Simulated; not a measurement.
# NaO2Co, PBEsol +U with spin-orbit coupling: a self-consistent calculation at fixed positions

Program: an electronic-structure code (development build), plane waves with its own PAW datasets. The cell is a known structure type with other elements put in, at an estimated volume. It was generated, and needn't be a real material.

## Input

Lengths are in Å, energies in eV and positions fractional. Keys for the starting density, mixing and convergence are left out.

```yaml
crystal:
  lattice:
    - [3.064079, 0.0, 0.0]
    - [-1.532039, 2.653573, 0.0]
    - [0.0, -1.769045, 5.120645]
  atoms:
    - { symbol: Na, position: [0.0, 0.0, 0.0] }
    - { symbol: O, position: [0.234, 0.468, 0.702] }
    - { symbol: O, position: [0.766, 0.532, 0.298] }
    - { symbol: Co, position: [0.5, 0.0, 0.5], spin: 3, spin_axis: [0.0, -0.32654, 0.94518] }
kpoints:
  mp_grid: { grid: [7, 7, 4], shift: [0.0, 0.5, 0.0] }
magnetization:
  noncollinear: true
  spin_orbit: true
scf:
  occupations: { method: fermi_dirac }
hamiltonian:
  pseudopotentials: { kind: paw_fr }
  xc: pbesol
  hubbard:
    projectors: all-electron-ortho-atomic
    sites: [{ species: Co, l: d, u_eff: 1.71 }]
basis:
  ecutwfc: 420
```

## Result

- Free energy: -7689.7522 eV per cell, -1922.4381 eV per atom (its zero depends on the PAW datasets)
- Energy extrapolated to zero smearing: -7689.7519 eV per cell
- Valence electrons: 38
- k-points at the start of the run: 60
- Spin: spinor wavefunctions, with every site's spin moment under 0.01 μB

Electrons near each atom are the smooth valence density's integral over a sphere (radii in Å: Na 1.40, O 0.95, Co 1.39). The spheres may overlap, only waves up to 11 Å⁻¹ are summed, and the values aren't ionic charges.

| Atom | Electrons |
|---|---|
| Na 1 | 8.58 |
| O 2 | 5.60 |
| O 3 | 5.60 |
| Co 4 | 16.91 |

Eigenvalues of the Hubbard occupation matrices (spin and orbital together):

- Co 4 3d: 0.37 0.37 0.37 0.37 0.99 0.99 0.99 0.99 0.99 0.99

Long-wave Fourier components of the smooth valence density, as its integral over the cell times exp(-iG·r), in electrons:

| h k l | d, Å | Re | Im |
|---|---|---|---|
| 0 0 1 | 5.121 | -10.4 | 0.00 |
| 0 1 -1 | 2.615 | -4.51 | 0.00 |
| 1 0 0 | 2.615 | -4.51 | 0.00 |
| 1 -1 0 | 2.615 | -4.51 | 0.00 |
| 0 0 2 | 2.560 | 11.1 | 0.00 |
| 0 1 0 | 2.508 | 9.84 | 0.00 |
| 1 0 -1 | 2.508 | 9.84 | 0.00 |
| 1 -1 1 | 2.508 | 9.84 | 0.00 |
| 0 1 -2 | 2.183 | 22.0 | 0.00 |
| 1 -1 -1 | 2.183 | 22.0 | 0.00 |
| 1 0 1 | 2.183 | 22.0 | 0.00 |
| 0 1 1 | 2.008 | -1.43 | 0.00 |
| 1 0 -2 | 2.008 | -1.43 | 0.00 |
| 1 -1 2 | 2.008 | -1.43 | 0.00 |

This state isn't known to be the ground state.
